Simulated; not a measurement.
# RbS, PBE0: a self-consistent calculation at fixed positions

Program: an electronic-structure code (development build), plane waves with its own PAW datasets. The cell matches entry 9008028 of the Crystallography Open Database, at 0.999 times its volume per atom.

## Input

Lengths are in Å, energies in eV and positions fractional. Keys for the starting density, mixing and convergence are left out.

```yaml
crystal:
  lattice:
    - [0.0, 3.46346384, 3.46346384]
    - [3.46346384, 0.0, 3.46346384]
    - [3.46346384, 3.46346384, 0.0]
  atoms:
    - { symbol: Rb, position: [0.0, 0.0, 0.0] }
    - { symbol: S, position: [0.5, 0.5, 0.5] }
kpoints:
  mp_grid: { grid: [3, 3, 3], shift: [0, 0, 0] }
magnetization:
  spin_polarized: false
scf:
  occupations: { method: methfessel_paxton, width: 0.1786 }
hamiltonian:
  pseudopotentials: { kind: paw }
  xc: pbe0
basis:
  ecutwfc: 420
```

## Result

The hybrid ran on the mesh above. Its free energy and density were then corrected to a 5×5×5 mesh, by adding the change that a PBE run showed between the two meshes.

- Free energy: -4172.3751 eV per cell, -2086.1876 eV per atom (its zero depends on the PAW datasets)
- Valence electrons: 15
- k-points at the start of the run: 4
- Spin: not polarised

Electrons near each atom are the smooth valence density's integral over a sphere (radii in Å: Rb 1.40, S 1.32). The spheres may overlap, only waves up to 11 Å⁻¹ are summed, and the values aren't ionic charges.

| Atom | Electrons |
|---|---|
| Rb 1 | 7.45 |
| S 2 | 5.00 |

Long-wave Fourier components of the smooth valence density, as the integral over the cell of the density times exp(-iG·r), in electrons:

| h k l | d, Å | Re | Im |
|---|---|---|---|
| 0 0 1 | 3.999 | 1.74 | 0.00 |
| 0 1 0 | 3.999 | 1.74 | 0.00 |
| 1 0 0 | 3.999 | 1.74 | 0.00 |
| 1 1 1 | 3.999 | 1.74 | 0.00 |
| 0 1 1 | 3.463 | 8.17 | 0.00 |
| 1 0 1 | 3.463 | 8.17 | 0.00 |
| 1 1 0 | 3.463 | 8.17 | 0.00 |
| 0 1 -1 | 2.449 | 4.62 | 0.00 |
| 1 0 -1 | 2.449 | 4.62 | 0.00 |
| 1 1 2 | 2.449 | 4.62 | 0.00 |
| 1 2 1 | 2.449 | 4.62 | 0.00 |
| 1 -1 0 | 2.449 | 4.62 | 0.00 |
| 2 1 1 | 2.449 | 4.62 | 0.00 |
| 0 1 2 | 2.088 | 1.19 | 0.00 |

A later search on this cell and these settings reached a state 66 meV per atom lower, so the state above isn't the ground state.
